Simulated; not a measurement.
# Bi4MnS6Se, LDA: a self-consistent calculation at fixed positions

Program: an electronic-structure code (development build), plane waves with its own PAW datasets. The cell is a crystal's, with a point defect. It was generated, and needn't be a real material.

## Input

Lengths are in Å, energies in eV and positions fractional. Keys for the starting density, mixing and convergence are left out.

```yaml
crystal:
  lattice:
    - [-0.013134, 3.945187, 0.168415]
    - [6.434764, -1.993959, -0.131331]
    - [3.082768, -0.495312, -11.138711]
  atoms:
    - { symbol: Bi, position: [0.127443, 0.249568, 0.07482] }
    - { symbol: Bi, position: [0.877907, 0.74959, 0.935731] }
    - { symbol: Bi, position: [0.319597, 0.64141, 0.34234] }
    - { symbol: Bi, position: [0.679343, 0.350655, 0.66264] }
    - { symbol: Mn, position: [0.007906, 0.003781, 0.504235] }
    - { symbol: S, position: [0.965982, 0.934086, 0.298602] }
    - { symbol: S, position: [0.017036, 0.05855, 0.698539] }
    - { symbol: S, position: [0.239278, 0.501052, 0.859913] }
    - { symbol: S, position: [0.74228, 0.482421, 0.140659] }
    - { symbol: S, position: [0.349611, 0.696762, 0.549783] }
    - { symbol: S, position: [0.654324, 0.301903, 0.448871] }
    - { symbol: Se, position: [0.496051, 0.993717, 0.00949] }
kpoints:
  mp_grid: { grid: [5, 3, 2], shift: [0.5, 0.5, 0.0] }
magnetization:
  spin_polarized: false
scf:
  occupations: { method: gaussian, width: 0.0666 }
  lower_state_search: "off"
hamiltonian:
  pseudopotentials: { kind: paw }
  xc: lda
total_charge: 2
basis:
  ecutwfc: 420
```

## Result

- Free energy: -62803.8343 eV per cell, -5233.6529 eV per atom (its zero depends on the PAW datasets)
- Energy extrapolated to zero smearing: -62803.8123 eV per cell
- Valence electrons: 125
- k-points at the start of the run: 16
- Spin: not polarised

Electrons near each atom are the smooth valence density's integral over a sphere (radii in Å: Bi 1.40, Mn 1.40, S 1.32, Se 1.40). The spheres may overlap, only waves up to 11 Å⁻¹ are summed, and the values aren't ionic charges.

| Atom | Electrons |
|---|---|
| Bi 1 | 12.73 |
| Bi 2 | 12.70 |
| Bi 3 | 12.66 |
| Bi 4 | 12.62 |
| Mn 5 | 13.98 |
| S 6 | 5.17 |
| S 7 | 5.20 |
| S 8 | 5.15 |
| S 9 | 5.22 |
| S 10 | 5.14 |
| S 11 | 5.14 |
| Se 12 | 14.98 |

Long-wave Fourier components of the smooth valence density, as its integral over the cell times exp(-iG·r), in electrons:

| h k l | d, Å | Re | Im |
|---|---|---|---|
| 0 0 1 | 11.085 | 4.42 | -1.24 |
| 0 1 0 | 6.182 | 8.78 | -0.43 |
| 0 1 1 | 6.166 | 9.34 | 0.60 |
| 0 0 2 | 5.543 | 30.4 | -3.11 |
| 0 1 -1 | 4.862 | -2.94 | 0.99 |
| 0 1 2 | 4.838 | -5.80 | -1.20 |
| 1 0 0 | 3.767 | 7.60 | -0.72 |
| 1 -1 0 | 3.731 | 6.27 | 0.08 |
| 1 -1 -1 | 3.726 | -16.9 | -0.52 |
| 0 0 3 | 3.695 | 19.6 | -2.44 |
| 0 1 -2 | 3.658 | 48.5 | 4.35 |
| 0 1 3 | 3.642 | -21.3 | 1.82 |
| 1 0 1 | 3.568 | -17.4 | 1.28 |
| 1 0 -1 | 3.566 | 5.96 | -0.58 |

This state isn't known to be the ground state.
